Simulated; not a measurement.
# SbSe4Na3, a composed functional: a self-consistent calculation at fixed positions

Program: an electronic-structure code (development build), plane waves with its own PAW datasets. The cell is strained, with displaced atoms. It was generated, and needn't be a real material.

## Input

Lengths are in Å, energies in eV and positions fractional. Keys for the starting density, mixing and convergence are left out.

```yaml
crystal:
  lattice:
    - [-3.920212, 3.696651, 3.718359]
    - [3.941054, -3.778926, 3.821475]
    - [3.654059, 3.512773, -3.800634]
  atoms:
    - { symbol: Sb, position: [0.024719, 0.017929, 0.016673] }
    - { symbol: Se, position: [0.375371, 0.384445, 0.3619] }
    - { symbol: Se, position: [0.583546, 0.991435, 0.991825] }
    - { symbol: Se, position: [0.988534, 0.988064, 0.635177] }
    - { symbol: Se, position: [0.029328, 0.656011, 0.023623] }
    - { symbol: Na, position: [0.026891, 0.524421, 0.514109] }
    - { symbol: Na, position: [0.547651, 0.043302, 0.519313] }
    - { symbol: Na, position: [0.449204, 0.453894, 0.991273] }
kpoints:
  mp_grid: { grid: [4, 4, 4], shift: [0.5, 0.0, 0.0] }
magnetization:
  spin_polarized: false
scf:
  occupations: { method: fermi_dirac, width: 0.0341 }
  lower_state_search: "off"
hamiltonian:
  pseudopotentials: { kind: paw }
  xc:
    exchange: { pbe: { weight: 1.0, kappa: 0.464, mu: 0.1589 } }
    correlation: lyp
basis:
  ecutwfc: 420
```

## Result

- Free energy: -32588.7242 eV per cell, -4073.5905 eV per atom (its zero depends on the PAW datasets)
- Energy extrapolated to zero smearing: -32588.7242 eV per cell
- Valence electrons: 106
- k-points at the start of the run: 32
- Spin: not polarised

Electrons near each atom are the smooth valence density's integral over a sphere (radii in Å: Sb 1.40, Se 1.40, Na 1.40). The spheres may overlap, only waves up to 11 Å⁻¹ are summed, and the values aren't ionic charges.

| Atom | Electrons |
|---|---|
| Sb 1 | 13.52 |
| Se 2 | 15.26 |
| Se 3 | 14.90 |
| Se 4 | 15.23 |
| Se 5 | 15.05 |
| Na 6 | 8.23 |
| Na 7 | 8.24 |
| Na 8 | 8.27 |

Long-wave Fourier components of the smooth valence density, as the integral over the cell of the density times exp(-iG·r), in electrons:

| h k l | d, Å | Re | Im |
|---|---|---|---|
| 1 -1 0 | 5.416 | 10.7 | -1.52 |
| 0 1 0 | 5.357 | 14.1 | -0.37 |
| 1 0 -1 | 5.334 | 12.2 | -8.63 |
| 0 1 -1 | 5.263 | 14.5 | -4.04 |
| 1 0 0 | 5.148 | 10.3 | -7.68 |
| 0 0 1 | 5.041 | 13.6 | -0.69 |
| 1 -1 -1 | 3.790 | -2.22 | -1.40 |
| 1 1 -1 | 3.769 | -4.20 | -3.81 |
| 1 -1 1 | 3.597 | -4.34 | -4.42 |
| 1 -2 0 | 3.160 | -6.31 | 25.7 |
| 2 -1 -1 | 3.125 | 3.54 | -29.4 |
| 0 2 -1 | 3.123 | -4.95 | -19.5 |
| 1 -2 1 | 3.083 | -3.32 | 30.0 |
| 2 0 -1 | 3.066 | 3.19 | -22.2 |

This state isn't known to be the ground state.
